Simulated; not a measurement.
# Er2Al4, r2SCAN: a self-consistent calculation at fixed positions

Program: an electronic-structure code (development build), plane waves with its own PAW datasets. The cell is a known structure type with other elements put in, then strained and with its atoms displaced. It was generated, and needn't be a real material.

## Input

Lengths are in Å, energies in eV and positions fractional. Keys for the starting density, mixing and convergence are left out.

```yaml
crystal:
  lattice:
    - [-0.06381, 3.651562, 3.732812]
    - [3.691287, -0.070226, 3.739227]
    - [3.598196, 3.564887, 0.022865]
  atoms:
    - { symbol: Er, position: [0.972133, 0.013172, 0.99457] }
    - { symbol: Er, position: [0.255441, 0.240346, 0.234517] }
    - { symbol: Al, position: [0.603584, 0.582312, 0.622148] }
    - { symbol: Al, position: [0.15535, 0.655657, 0.610607] }
    - { symbol: Al, position: [0.62083, 0.621422, 0.116866] }
    - { symbol: Al, position: [0.663507, 0.183894, 0.584886] }
kpoints:
  mp_grid: { grid: [4, 4, 4], shift: [0.5, 0.0, 0.0] }
magnetization:
  spin_polarized: false
scf:
  occupations: { method: gaussian, width: 0.2262 }
  lower_state_search: standard
hamiltonian:
  pseudopotentials: { kind: paw }
  xc: r2scan
basis:
  ecutwfc: 500
```

## Result

- Free energy: -26354.0744 eV per cell, -4392.3457 eV per atom (its zero depends on the PAW datasets)
- Energy extrapolated to zero smearing: -26353.7798 eV per cell
- Valence electrons: 56
- k-points at the start of the run: 32
- Spin: not polarised

Electrons near each atom are the smooth valence density's integral over a sphere (radii in Å: Er 1.40, Al 1.40). The spheres may overlap, only waves up to 11 Å⁻¹ are summed, and the values aren't ionic charges.

| Atom | Electrons |
|---|---|
| Er 1 | 20.24 |
| Er 2 | 20.28 |
| Al 3 | 2.85 |
| Al 4 | 2.61 |
| Al 5 | 2.57 |
| Al 6 | 2.79 |

Long-wave Fourier components of the smooth valence density, as its integral over the cell times exp(-iG·r), in electrons:

| h k l | d, Å | Re | Im |
|---|---|---|---|
| 0 1 0 | 4.316 | 16.0 | -17.5 |
| 1 0 0 | 4.306 | 14.5 | -12.6 |
| 1 1 1 | 4.206 | 12.1 | 18.6 |
| 0 0 1 | 4.171 | 16.8 | -15.1 |
| 1 1 0 | 3.724 | 1.62 | 0.90 |
| 0 1 1 | 3.674 | 0.43 | -3.34 |
| 1 0 1 | 3.641 | -0.13 | 2.34 |
| 1 -1 0 | 2.643 | 26.0 | 2.04 |
| 1 2 1 | 2.626 | 26.3 | 2.91 |
| 2 1 1 | 2.610 | 25.7 | 4.94 |
| 1 0 -1 | 2.605 | 26.0 | 0.13 |
| 0 1 -1 | 2.597 | 26.1 | -1.86 |
| 1 1 2 | 2.532 | 25.1 | 4.68 |
| 1 2 0 | 2.249 | 10.5 | 11.6 |

This state isn't known to be the ground state.
